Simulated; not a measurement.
# La2P4Si2Li, r2SCAN: a self-consistent calculation at fixed positions

Program: an electronic-structure code (development build), plane waves with its own PAW datasets. The cell is a known structure type with other elements put in, then strained and with its atoms displaced. It was generated, and needn't be a real material.

## Input

Lengths are in Å, energies in eV and positions fractional. Keys for the starting density, mixing and convergence are left out.

```yaml
crystal:
  lattice:
    - [4.197157, 0.009473, 0.031772]
    - [2.074511, -10.667, 0.13177]
    - [-0.03349, 0.04808, -4.476097]
  atoms:
    - { symbol: La, position: [0.13997, 0.66075, 0.000374] }
    - { symbol: La, position: [0.872404, 0.331936, 0.007561] }
    - { symbol: P, position: [0.029972, 0.885607, 0.504393] }
    - { symbol: P, position: [0.98152, 0.113182, 0.530604] }
    - { symbol: P, position: [0.421826, 0.105355, 0.997143] }
    - { symbol: P, position: [0.584643, 0.887986, 0.984723] }
    - { symbol: Si, position: [0.313339, 0.420599, 0.484191] }
    - { symbol: Si, position: [0.744741, 0.570316, 0.513593] }
    - { symbol: Li, position: [0.982866, 0.994562, 0.986874] }
kpoints:
  mp_grid: { grid: [5, 2, 4], shift: [0.5, 0.0, 0.5] }
magnetization:
  spin_polarized: false
scf:
  occupations: { method: fermi_dirac }
  lower_state_search: "off"
hamiltonian:
  pseudopotentials: { kind: paw }
  xc: r2scan
basis:
  ecutwfc: 500
```

## Result

- Free energy: -17052.0205 eV per cell, -1894.6689 eV per atom (its zero depends on the PAW datasets)
- Energy extrapolated to zero smearing: -17051.9534 eV per cell
- Valence electrons: 53
- k-points at the start of the run: 20
- Spin: not polarised

Electrons near each atom are the smooth valence density's integral over a sphere (radii in Å: La 1.40, P 1.39, Si 1.40, Li 1.40). The spheres may overlap, only waves up to 11 Å⁻¹ are summed, and the values aren't ionic charges.

| Atom | Electrons |
|---|---|
| La 1 | 8.15 |
| La 2 | 8.15 |
| P 3 | 4.21 |
| P 4 | 4.22 |
| P 5 | 4.33 |
| P 6 | 4.34 |
| Si 7 | 3.18 |
| Si 8 | 3.19 |
| Li 9 | 3.53 |

Long-wave Fourier components of the smooth valence density, as its integral over the cell times exp(-iG·r), in electrons:

| h k l | d, Å | Re | Im |
|---|---|---|---|
| 0 1 0 | 10.670 | 0.28 | -0.15 |
| 0 2 0 | 5.335 | 0.95 | 0.10 |
| 0 0 1 | 4.475 | 10.9 | 0.87 |
| 0 1 -1 | 4.159 | 0.01 | -1.03 |
| 1 0 0 | 4.122 | 10.0 | 0.01 |
| 1 1 0 | 4.114 | 3.87 | 0.27 |
| 0 1 1 | 4.095 | -0.52 | 1.15 |
| 1 -1 0 | 3.622 | -4.64 | 0.26 |
| 1 2 0 | 3.607 | -7.43 | -0.12 |
| 0 3 0 | 3.557 | 6.77 | 0.72 |
| 0 2 -1 | 3.466 | -4.71 | -0.60 |
| 0 2 1 | 3.393 | -3.29 | 0.22 |
| 1 1 -1 | 3.058 | -1.70 | -0.01 |
| 1 0 -1 | 3.048 | 1.55 | -0.18 |

This state isn't known to be the ground state.
